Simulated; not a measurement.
# Ti2Ge2Nd2, PBE: a self-consistent calculation at fixed positions

Program: an electronic-structure code (development build), plane waves with its own PAW datasets. The cell is a slab in vacuum. It was generated, and needn't be a real material.

## Input

Lengths are in Å, energies in eV and positions fractional. Keys for the starting density, mixing and convergence are left out.

```yaml
crystal:
  lattice:
    - [4.122288, 0.0, 0.0]
    - [-0.097833, 8.883663, 0.0]
    - [0.0, 0.0, 20.03670568]
  atoms:
    - { symbol: Ti, position: [0.274588, 0.13036, 0.51342456] }
    - { symbol: Ti, position: [0.732543, 0.018317, 0.42422143] }
    - { symbol: Ge, position: [0.752461, 0.299151, 0.47340207] }
    - { symbol: Ge, position: [0.262835, 0.837338, 0.4663017] }
    - { symbol: Nd, position: [0.772749, 0.849497, 0.57577857] }
    - { symbol: Nd, position: [0.261565, 0.500323, 0.54317855] }
kpoints:
  mp_grid: { grid: [5, 2, 1], shift: [0.0, 0.5, 0.0] }
magnetization:
  spin_polarized: true
scf:
  occupations: { method: fermi_dirac }
hamiltonian:
  pseudopotentials: { kind: paw }
  xc: pbe
efield:
  axis: 3
  dipole_correction: true
basis:
  ecutwfc: 420
```

## Result

- Free energy: -28248.8100 eV per cell, -4708.1350 eV per atom (its zero depends on the PAW datasets)
- Energy extrapolated to zero smearing: -28248.5892 eV per cell
- Valence electrons: 80
- k-points at the start of the run: 5
- Spin: collinear
- Total spin moment of the cell: about 10.9 μB

Electrons near each atom are the smooth valence density's integral over a sphere (radii in Å: Ti 1.40, Ge 1.40, Nd 1.40). The spheres may overlap, only waves up to 11 Å⁻¹ are summed, and the values aren't ionic charges. The spin moments are the program's own, from other spheres that don't overlap.

| Atom | Electrons | Spin moment, μB |
|---|---|---|
| Ti 1 | 10.73 | 0.82 |
| Ti 2 | 10.68 | 0.93 |
| Ge 3 | 12.94 | -0.05 |
| Ge 4 | 12.93 | -0.07 |
| Nd 5 | 11.59 | 3.62 |
| Nd 6 | 11.54 | 3.65 |

Long-wave Fourier components of the smooth valence density, as the integral over the cell of the density times exp(-iG·r), in electrons:

| h k l | d, Å | Re | Im |
|---|---|---|---|
| 0 0 1 | 20.037 | -75.0 | 0.27 |
| 0 0 2 | 10.018 | 61.5 | 0.23 |
| 0 1 0 | 8.884 | 16.3 | -0.60 |
| 0 1 1 | 8.121 | -18.7 | -3.39 |
| 0 1 -1 | 8.121 | -10.4 | 6.69 |
| 0 0 3 | 6.679 | -43.4 | -1.70 |
| 0 1 2 | 6.647 | 16.7 | 4.75 |
| 0 1 -2 | 6.647 | 3.01 | -13.5 |
| 0 1 3 | 5.338 | -11.1 | -3.84 |
| 0 1 -3 | 5.338 | 3.51 | 19.4 |
| 0 0 4 | 5.009 | 25.3 | 3.77 |
| 0 2 0 | 4.442 | -0.17 | 14.7 |
| 0 1 4 | 4.363 | 3.85 | 1.52 |
| 0 1 -4 | 4.363 | -7.38 | -22.8 |

This state isn't known to be the ground state. An open f shell has many self-consistent states, and a run often ends in a higher one.
